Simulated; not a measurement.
# LaN, r2SCAN with spin-orbit coupling: a self-consistent calculation at fixed positions

Program: an electronic-structure code (development build), plane waves with its own PAW datasets. The cell is a known structure type with other elements put in, then strained and with its atoms displaced. It was generated, and needn't be a real material.

## Input

Lengths are in Å, energies in eV and positions fractional. Keys for the starting density, mixing and convergence are left out.

```yaml
crystal:
  lattice:
    - [0.052554, 2.576538, 2.371245]
    - [2.5874, -0.037034, 2.460832]
    - [2.595022, 2.673748, -0.044656]
  atoms:
    - { symbol: La, position: [0.874243, 0.110888, 0.018146] }
    - { symbol: "N", position: [0.490831, 0.538364, 0.474956] }
kpoints:
  mp_grid: { grid: [6, 6, 6], shift: [0.5, 0.5, 0.0] }
magnetization:
  noncollinear: true
  spin_orbit: true
scf:
  occupations: { method: fermi_dirac, width: 0.1091 }
hamiltonian:
  pseudopotentials: { kind: paw_fr }
  xc: r2scan
basis:
  ecutwfc: 500
```

## Result

- Free energy: -6638.1582 eV per cell, -3319.0791 eV per atom (its zero depends on the PAW datasets)
- Energy extrapolated to zero smearing: -6638.1574 eV per cell
- Valence electrons: 16
- k-points at the start of the run: 108
- Spin: spinor wavefunctions, with every site's spin moment under 0.01 μB

Electrons near each atom are the smooth valence density's integral over a sphere (radii in Å: La 1.40, N 1.02). The spheres may overlap, only waves up to 11 Å⁻¹ are summed, and the values aren't ionic charges.

| Atom | Electrons |
|---|---|
| La 1 | 8.47 |
| N 2 | 4.92 |

Long-wave Fourier components of the smooth valence density, as its integral over the cell times exp(-iG·r), in electrons:

| h k l | d, Å | Re | Im |
|---|---|---|---|
| 0 0 1 | 2.993 | 0.50 | -1.02 |
| 0 1 0 | 2.986 | -0.38 | -1.75 |
| 1 1 1 | 2.925 | 0.40 | 0.02 |
| 1 0 0 | 2.846 | -0.80 | 2.46 |
| 1 0 1 | 2.640 | 5.64 | 2.67 |
| 0 1 1 | 2.564 | 5.15 | -2.39 |
| 1 1 0 | 2.436 | 5.49 | -0.29 |
| 1 1 2 | 1.862 | 2.73 | 0.12 |
| 0 1 -1 | 1.840 | 2.35 | -1.20 |
| 1 -1 0 | 1.818 | 1.66 | 1.35 |
| 1 2 1 | 1.783 | 2.11 | -0.94 |
| 1 0 -1 | 1.750 | 1.93 | 0.39 |
| 2 1 1 | 1.744 | 1.99 | 0.52 |
| 1 0 2 | 1.608 | -0.85 | -0.19 |

This state isn't known to be the ground state.
